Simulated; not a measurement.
# BaGeAg2S3, a composed functional: a self-consistent calculation at fixed positions

Program: an electronic-structure code (development build), plane waves with its own PAW datasets. The cell is a crystal's, with a point defect. It was generated, and needn't be a real material.

## Input

Lengths are in Å, energies in eV and positions fractional. Keys for the starting density, mixing and convergence are left out.

```yaml
crystal:
  lattice:
    - [-3.460395, 3.945159, 3.323188]
    - [3.462286, -3.948906, 3.329591]
    - [3.453615, 3.942952, -3.327625]
  atoms:
    - { symbol: Ba, position: [0.031618, 0.986101, 0.011381] }
    - { symbol: Ge, position: [0.51181, 0.96973, 0.501687] }
    - { symbol: Ag, position: [0.2078, 0.478884, 0.665294] }
    - { symbol: Ag, position: [0.783969, 0.473663, 0.300107] }
    - { symbol: S, position: [0.893359, 0.007113, 0.495182] }
    - { symbol: S, position: [0.442538, 0.973382, 0.853836] }
    - { symbol: S, position: [0.113215, 0.564668, 0.140542] }
kpoints:
  mp_grid: { grid: [4, 4, 4], shift: [0.5, 0.5, 0.0] }
magnetization:
  spin_polarized: false
scf:
  occupations: { method: fermi_dirac }
  lower_state_search: "off"
hamiltonian:
  pseudopotentials: { kind: paw }
  xc: { exchange: b88, correlation: none }
basis:
  ecutwfc: 420
```

## Result

- Free energy: -27902.5565 eV per cell, -3986.0795 eV per atom (its zero depends on the PAW datasets)
- Energy extrapolated to zero smearing: -27902.5466 eV per cell
- Valence electrons: 80
- k-points at the start of the run: 32
- Spin: not polarised

Electrons near each atom are the smooth valence density's integral over a sphere (radii in Å: Ba 1.40, Ge 1.40, Ag 1.40, S 1.32). The spheres may overlap, only waves up to 11 Å⁻¹ are summed, and the values aren't ionic charges.

| Atom | Electrons |
|---|---|
| Ba 1 | 7.35 |
| Ge 2 | 12.93 |
| Ag 3 | 18.11 |
| Ag 4 | 18.00 |
| S 5 | 5.44 |
| S 6 | 5.43 |
| S 7 | 5.39 |

Long-wave Fourier components of the smooth valence density, as its integral over the cell times exp(-iG·r), in electrons:

| h k l | d, Å | Re | Im |
|---|---|---|---|
| 1 -1 0 | 5.205 | -19.0 | 5.76 |
| 0 0 1 | 5.196 | -17.7 | -1.91 |
| 0 1 -1 | 5.088 | 3.16 | -5.62 |
| 1 0 0 | 5.083 | 4.95 | -2.00 |
| 0 1 0 | 4.796 | -9.13 | 0.21 |
| 1 0 -1 | 4.793 | -16.4 | 1.48 |
| 1 -1 1 | 3.944 | -13.5 | -6.64 |
| 1 -1 -1 | 3.458 | 32.9 | -11.3 |
| 1 1 -1 | 3.326 | 32.0 | 2.85 |
| 1 -2 1 | 3.049 | 29.5 | -14.9 |
| 2 -1 0 | 3.046 | 36.0 | -0.47 |
| 0 1 -2 | 3.045 | 31.2 | -4.09 |
| 1 0 1 | 3.043 | 30.2 | -6.24 |
| 1 -2 0 | 2.862 | 2.59 | 2.93 |

This state isn't known to be the ground state.
